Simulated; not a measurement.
# Ge3Sc2Sn2, a composed functional: a self-consistent calculation at fixed positions

Program: an electronic-structure code (development build), plane waves with its own PAW datasets. The cell is a crystal's, with a point defect. It was generated, and needn't be a real material.

## Input

Lengths are in Å, energies in eV and positions fractional. Keys for the starting density, mixing and convergence are left out.

```yaml
crystal:
  lattice:
    - [-3.268959, 7.048647, 3.297402]
    - [3.391514, 0.002482, 3.414993]
    - [3.292361, 3.485207, 0.101635]
  atoms:
    - { symbol: Ge, position: [0.123118, 0.370774, 0.248309] }
    - { symbol: Ge, position: [0.628571, 0.868843, 0.260018] }
    - { symbol: Ge, position: [0.380811, 0.127315, 0.743723] }
    - { symbol: Sc, position: [0.258353, 0.742901, 0.504922] }
    - { symbol: Sc, position: [0.757057, 0.244096, 0.498844] }
    - { symbol: Sn, position: [0.010831, 0.005104, 0.979758] }
    - { symbol: Sn, position: [0.498129, 0.509564, 0.010509] }
kpoints:
  mp_grid: { grid: [3, 5, 5], shift: [0.0, 0.5, 0.0] }
magnetization:
  spin_polarized: false
scf:
  occupations: { method: fermi_dirac, width: 0.0868 }
  lower_state_search: "off"
hamiltonian:
  pseudopotentials: { kind: paw }
  xc: { exchange: r2scan, correlation: pbe }
basis:
  ecutwfc: 500
```

## Result

- Free energy: -29264.2316 eV per cell, -4180.6045 eV per atom (its zero depends on the PAW datasets)
- Energy extrapolated to zero smearing: -29264.1736 eV per cell
- Valence electrons: 92
- k-points at the start of the run: 38
- Spin: not polarised

Electrons near each atom are the smooth valence density's integral over a sphere (radii in Å: Ge 1.40, Sc 1.40, Sn 1.40). The spheres may overlap, only waves up to 11 Å⁻¹ are summed, and the values aren't ionic charges.

| Atom | Electrons |
|---|---|
| Ge 1 | 13.02 |
| Ge 2 | 13.02 |
| Ge 3 | 13.03 |
| Sc 4 | 9.42 |
| Sc 5 | 9.32 |
| Sn 6 | 12.16 |
| Sn 7 | 12.18 |

Long-wave Fourier components of the smooth valence density, as its integral over the cell times exp(-iG·r), in electrons:

| h k l | d, Å | Re | Im |
|---|---|---|---|
| 1 0 0 | 7.734 | -9.40 | -9.61 |
| 1 0 1 | 4.135 | 9.27 | -7.70 |
| 0 1 0 | 4.078 | 7.74 | -7.67 |
| 0 1 1 | 4.059 | 7.09 | 9.82 |
| 1 1 1 | 3.969 | 4.38 | 10.5 |
| 1 -1 0 | 3.966 | 5.23 | 12.9 |
| 2 0 0 | 3.867 | 5.11 | -10.7 |
| 0 0 1 | 3.808 | 3.42 | -10.2 |
| 2 0 1 | 3.504 | 0.80 | -0.92 |
| 1 1 0 | 3.332 | 0.36 | -1.45 |
| 1 -1 -1 | 3.308 | 0.12 | -0.41 |
| 2 1 1 | 3.167 | -7.23 | 8.92 |
| 2 -1 0 | 3.155 | -6.97 | 6.51 |
| 1 0 -1 | 2.976 | -6.30 | 4.89 |

This state isn't known to be the ground state.
